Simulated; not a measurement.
# Pr2TlSe6, a composed functional: a self-consistent calculation at fixed positions

Program: an electronic-structure code (development build), plane waves with its own PAW datasets. The cell is a known structure type with other elements put in, then strained and with its atoms displaced. It was generated, and needn't be a real material.

## Input

Lengths are in Å, energies in eV and positions fractional. Keys for the starting density, mixing and convergence are left out.

```yaml
crystal:
  lattice:
    - [-0.000883, 5.508863, -0.07073]
    - [3.95296, -0.000642, 0.030929]
    - [1.893155, 2.89198, -10.725513]
  atoms:
    - { symbol: Pr, position: [0.337528, 0.822399, 0.353642] }
    - { symbol: Pr, position: [0.683457, 0.174371, 0.652039] }
    - { symbol: Tl, position: [0.992131, 0.002768, 0.995948] }
    - { symbol: Se, position: [0.223325, 0.229512, 0.54386] }
    - { symbol: Se, position: [0.779706, 0.765598, 0.448698] }
    - { symbol: Se, position: [0.653331, 0.430192, 0.208997] }
    - { symbol: Se, position: [0.153606, 0.396515, 0.214443] }
    - { symbol: Se, position: [0.372691, 0.601428, 0.786874] }
    - { symbol: Se, position: [0.858852, 0.631083, 0.788107] }
kpoints:
  mp_grid: { grid: [4, 5, 2], shift: [0.0, 0.5, 0.0] }
magnetization:
  spin_polarized: false
scf:
  occupations: { method: fermi_dirac }
  lower_state_search: "off"
hamiltonian:
  pseudopotentials: { kind: paw }
  xc:
    exchange: { pbe: { weight: 1.0, kappa: 1.008, mu: 0.2388 } }
    correlation: lyp
basis:
  ecutwfc: 420
```

## Result

- Free energy: -58272.0435 eV per cell, -6474.6715 eV per atom (its zero depends on the PAW datasets)
- Energy extrapolated to zero smearing: -58271.7338 eV per cell
- Valence electrons: 135
- k-points at the start of the run: 22
- Spin: not polarised

Electrons near each atom are the smooth valence density's integral over a sphere (radii in Å: Pr 1.40, Tl 1.40, Se 1.40). The spheres may overlap, only waves up to 11 Å⁻¹ are summed, and the values aren't ionic charges.

| Atom | Electrons |
|---|---|
| Pr 1 | 10.52 |
| Pr 2 | 10.52 |
| Tl 3 | 11.17 |
| Se 4 | 15.13 |
| Se 5 | 15.08 |
| Se 6 | 15.05 |
| Se 7 | 15.00 |
| Se 8 | 15.07 |
| Se 9 | 15.05 |

Long-wave Fourier components of the smooth valence density, as its integral over the cell times exp(-iG·r), in electrons:

| h k l | d, Å | Re | Im |
|---|---|---|---|
| 0 0 1 | 10.702 | -17.0 | -0.10 |
| 1 0 1 | 5.367 | 4.00 | 1.21 |
| 0 0 2 | 5.351 | -21.9 | 1.56 |
| 1 0 0 | 5.301 | 5.40 | 1.82 |
| 1 0 2 | 4.415 | 15.8 | -1.21 |
| 1 0 -1 | 4.306 | 14.0 | 1.31 |
| 0 1 0 | 3.898 | -21.7 | 3.71 |
| 0 1 1 | 3.876 | -18.0 | 3.66 |
| 0 0 3 | 3.567 | -25.3 | -1.41 |
| 0 1 -1 | 3.481 | 3.40 | -2.32 |
| 0 1 2 | 3.435 | 4.44 | -1.89 |
| 1 0 3 | 3.423 | 15.8 | 2.90 |
| 1 0 -2 | 3.339 | 15.3 | -1.07 |
| 1 -1 0 | 3.211 | 23.6 | 1.05 |

This state isn't known to be the ground state.
